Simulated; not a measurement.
# Ge4Nd4In2, PBEsol: a self-consistent calculation at fixed positions

Program: an electronic-structure code (development build), plane waves with its own PAW datasets. The cell is strained, with displaced atoms. It was generated, and needn't be a real material.

## Input

Lengths are in Å, energies in eV and positions fractional. Keys for the starting density, mixing and convergence are left out.

```yaml
crystal:
  lattice:
    - [7.526728, 0.169236, -0.029681]
    - [0.169236, 7.546442, 0.157465]
    - [-0.017125, 0.090851, 4.311166]
  atoms:
    - { symbol: Ge, position: [0.379242, 0.873037, 0.998816] }
    - { symbol: Ge, position: [0.124608, 0.380492, 0.005251] }
    - { symbol: Ge, position: [0.616721, 0.112075, 0.003821] }
    - { symbol: Ge, position: [0.89604, 0.621711, 0.006135] }
    - { symbol: Nd, position: [0.176447, 0.671645, 0.519869] }
    - { symbol: Nd, position: [0.320385, 0.187522, 0.491467] }
    - { symbol: Nd, position: [0.817311, 0.325006, 0.494525] }
    - { symbol: Nd, position: [0.672614, 0.821442, 0.505017] }
    - { symbol: In, position: [0.004286, 0.001655, 0.996326] }
    - { symbol: In, position: [0.501633, 0.495119, 0.999316] }
kpoints:
  mp_grid: { grid: [3, 3, 4], shift: [0.5, 0.5, 0.0] }
magnetization:
  spin_polarized: false
scf:
  occupations: { method: fermi_dirac }
  lower_state_search: "off"
hamiltonian:
  pseudopotentials: { kind: paw }
  xc: pbesol
basis:
  ecutwfc: 420
```

## Result

- Free energy: -57008.8325 eV per cell, -5700.8833 eV per atom (its zero depends on the PAW datasets)
- Energy extrapolated to zero smearing: -57007.6050 eV per cell
- Valence electrons: 138
- k-points at the start of the run: 19
- Spin: not polarised

Electrons near each atom are the smooth valence density's integral over a sphere (radii in Å: Ge 1.40, Nd 1.40, In 1.40). The spheres may overlap, only waves up to 11 Å⁻¹ are summed, and the values aren't ionic charges.

| Atom | Electrons |
|---|---|
| Ge 1 | 13.01 |
| Ge 2 | 13.10 |
| Ge 3 | 13.01 |
| Ge 4 | 13.06 |
| Nd 5 | 11.57 |
| Nd 6 | 11.56 |
| Nd 7 | 11.53 |
| Nd 8 | 11.56 |
| In 9 | 11.44 |
| In 10 | 11.45 |

Long-wave Fourier components of the smooth valence density, as its integral over the cell times exp(-iG·r), in electrons:

| h k l | d, Å | Re | Im |
|---|---|---|---|
| 0 1 0 | 7.536 | -1.24 | 0.15 |
| 1 0 0 | 7.521 | -0.03 | -1.76 |
| 1 1 0 | 5.448 | -13.4 | 2.02 |
| 1 -1 0 | 5.207 | -13.2 | 0.83 |
| 0 0 1 | 4.308 | 28.0 | -0.11 |
| 0 1 1 | 3.810 | -1.07 | 0.98 |
| 0 2 0 | 3.768 | 0.05 | 0.91 |
| 2 0 0 | 3.760 | 2.08 | -1.89 |
| 1 0 -1 | 3.753 | -0.08 | -1.58 |
| 1 0 1 | 3.723 | 1.50 | -1.30 |
| 0 1 -1 | 3.674 | 2.94 | 0.62 |
| 1 2 0 | 3.431 | 7.01 | -1.00 |
| 2 1 0 | 3.427 | -6.88 | 1.52 |
| 1 1 1 | 3.419 | 0.04 | 2.49 |

This state isn't known to be the ground state.
